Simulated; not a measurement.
# Si8Zr2, PBE: a self-consistent calculation at fixed positions

Program: an electronic-structure code (development build), plane waves with its own PAW datasets. The cell is a known structure type with other elements put in, at an estimated volume. It was generated, and needn't be a real material.

## Input

Lengths are in Å, energies in eV and positions fractional. Keys for the starting density, mixing and convergence are left out.

```yaml
crystal:
  lattice:
    - [0.0, 4.28944, 0.0]
    - [4.973217, -2.14472, 0.0]
    - [-1.32458, 2.14472, -7.480811]
  atoms:
    - { symbol: Si, position: [0.40451, 0.25814, 0.44912] }
    - { symbol: Si, position: [0.59549, 0.74186, 0.55088] }
    - { symbol: Si, position: [0.15147, 0.26137, 0.95843] }
    - { symbol: Si, position: [0.84853, 0.73863, 0.04157] }
    - { symbol: Si, position: [0.12513, 0.92911, 0.67885] }
    - { symbol: Si, position: [0.87487, 0.07089, 0.32115] }
    - { symbol: Si, position: [0.55169, 0.21847, 0.11509] }
    - { symbol: Si, position: [0.44831, 0.78153, 0.88491] }
    - { symbol: Zr, position: [0.18161, 0.65051, 0.28729] }
    - { symbol: Zr, position: [0.81839, 0.34949, 0.71271] }
kpoints:
  mp_grid: { grid: [5, 4, 3], shift: [0.0, 0.0, 0.0] }
magnetization:
  spin_polarized: false
scf:
  occupations: { method: fermi_dirac }
  lower_state_search: "off"
hamiltonian:
  pseudopotentials: { kind: paw }
  xc: pbe
basis:
  ecutwfc: 420
```

## Result

- Free energy: -13453.4137 eV per cell, -1345.3414 eV per atom (its zero depends on the PAW datasets)
- Energy extrapolated to zero smearing: -13453.3152 eV per cell
- Valence electrons: 56
- k-points at the start of the run: 31
- Spin: not polarised

Electrons near each atom are the smooth valence density's integral over a sphere (radii in Å: Si 1.40, Zr 1.40). The spheres may overlap, only waves up to 11 Å⁻¹ are summed, and the values aren't ionic charges.

| Atom | Electrons |
|---|---|
| Si 1 | 3.61 |
| Si 2 | 3.61 |
| Si 3 | 3.51 |
| Si 4 | 3.51 |
| Si 5 | 3.55 |
| Si 6 | 3.55 |
| Si 7 | 3.45 |
| Si 8 | 3.45 |
| Zr 9 | 10.02 |
| Zr 10 | 10.02 |

Long-wave Fourier components of the smooth valence density, as its integral over the cell times exp(-iG·r), in electrons:

| h k l | d, Å | Re | Im |
|---|---|---|---|
| 0 0 1 | 7.481 | -2.69 | 0.00 |
| 0 1 0 | 4.897 | -5.52 | 0.00 |
| 0 1 -1 | 4.470 | -7.29 | 0.00 |
| 1 0 0 | 3.867 | 4.54 | 0.00 |
| 1 -1 1 | 3.867 | 4.54 | 0.00 |
| 0 1 1 | 3.804 | 8.86 | 0.00 |
| 0 0 2 | 3.740 | -8.96 | 0.00 |
| 1 0 1 | 3.737 | -10.2 | 0.00 |
| 1 -1 0 | 3.737 | -10.2 | 0.00 |
| 0 1 -2 | 3.259 | 8.53 | 0.00 |
| 1 0 -1 | 3.197 | 8.60 | 0.00 |
| 1 -1 2 | 3.197 | 8.60 | 0.00 |
| 1 -1 -1 | 2.986 | -0.02 | 0.00 |
| 0 1 2 | 2.750 | 1.36 | 0.00 |

This state isn't known to be the ground state.
